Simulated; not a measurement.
# Se4HgIn2, PBE: a self-consistent calculation at fixed positions

Program: an electronic-structure code (development build), plane waves with its own PAW datasets. The cell is strained, with displaced atoms. It was generated, and needn't be a real material.

## Input

Lengths are in Å, energies in eV and positions fractional. Keys for the starting density, mixing and convergence are left out.

```yaml
crystal:
  lattice:
    - [-0.003052, 5.790973, 0.005084]
    - [5.755257, -0.003052, -0.012942]
    - [2.88935, 2.888756, -5.896906]
  atoms:
    - { symbol: Se, position: [0.359732, 0.395007, 0.729326] }
    - { symbol: Se, position: [0.579602, 0.058895, 0.287878] }
    - { symbol: Se, position: [0.893643, 0.867818, 0.72734] }
    - { symbol: Se, position: [0.153314, 0.643099, 0.255305] }
    - { symbol: Hg, position: [0.016957, 0.014205, 0.016959] }
    - { symbol: In, position: [0.750612, 0.243783, 0.504148] }
    - { symbol: In, position: [0.533486, 0.49614, 0.984041] }
kpoints:
  mp_grid: { grid: [4, 4, 3], shift: [0.5, 0.0, 0.0] }
magnetization:
  spin_polarized: false
scf:
  occupations: { method: fermi_dirac }
  lower_state_search: "off"
hamiltonian:
  pseudopotentials: { kind: paw }
  xc: pbe
basis:
  ecutwfc: 420
```

## Result

- Free energy: -46888.0868 eV per cell, -6698.2981 eV per atom (its zero depends on the PAW datasets)
- Energy extrapolated to zero smearing: -46888.0867 eV per cell
- Valence electrons: 110
- k-points at the start of the run: 24
- Spin: not polarised

Electrons near each atom are the smooth valence density's integral over a sphere (radii in Å: Se 1.40, Hg 1.40, In 1.40). The spheres may overlap, only waves up to 11 Å⁻¹ are summed, and the values aren't ionic charges.

| Atom | Electrons |
|---|---|
| Se 1 | 15.11 |
| Se 2 | 14.98 |
| Se 3 | 15.11 |
| Se 4 | 15.04 |
| Hg 5 | 18.72 |
| In 6 | 11.50 |
| In 7 | 11.50 |

Long-wave Fourier components of the smooth valence density, as the integral over the cell of the density times exp(-iG·r), in electrons:

| h k l | d, Å | Re | Im |
|---|---|---|---|
| 0 0 1 | 5.893 | 9.52 | -0.33 |
| 1 0 0 | 5.201 | 4.37 | 3.94 |
| 1 0 1 | 5.194 | 5.09 | -7.89 |
| 0 1 1 | 5.181 | 7.56 | 0.78 |
| 0 1 0 | 5.162 | 9.40 | -4.50 |
| 1 -1 0 | 4.084 | 14.6 | 1.20 |
| 1 1 1 | 4.080 | 12.5 | -5.99 |
| 1 -1 -1 | 3.364 | 28.0 | -47.7 |
| 1 1 2 | 3.357 | 32.6 | -50.5 |
| 1 1 0 | 3.351 | 26.7 | 39.6 |
| 1 -1 1 | 3.350 | 31.4 | 41.8 |
| 1 0 -1 | 3.254 | 9.97 | -11.2 |
| 0 1 2 | 3.252 | 5.59 | -15.7 |
| 1 0 2 | 3.248 | 3.73 | 5.20 |

This state isn't known to be the ground state.
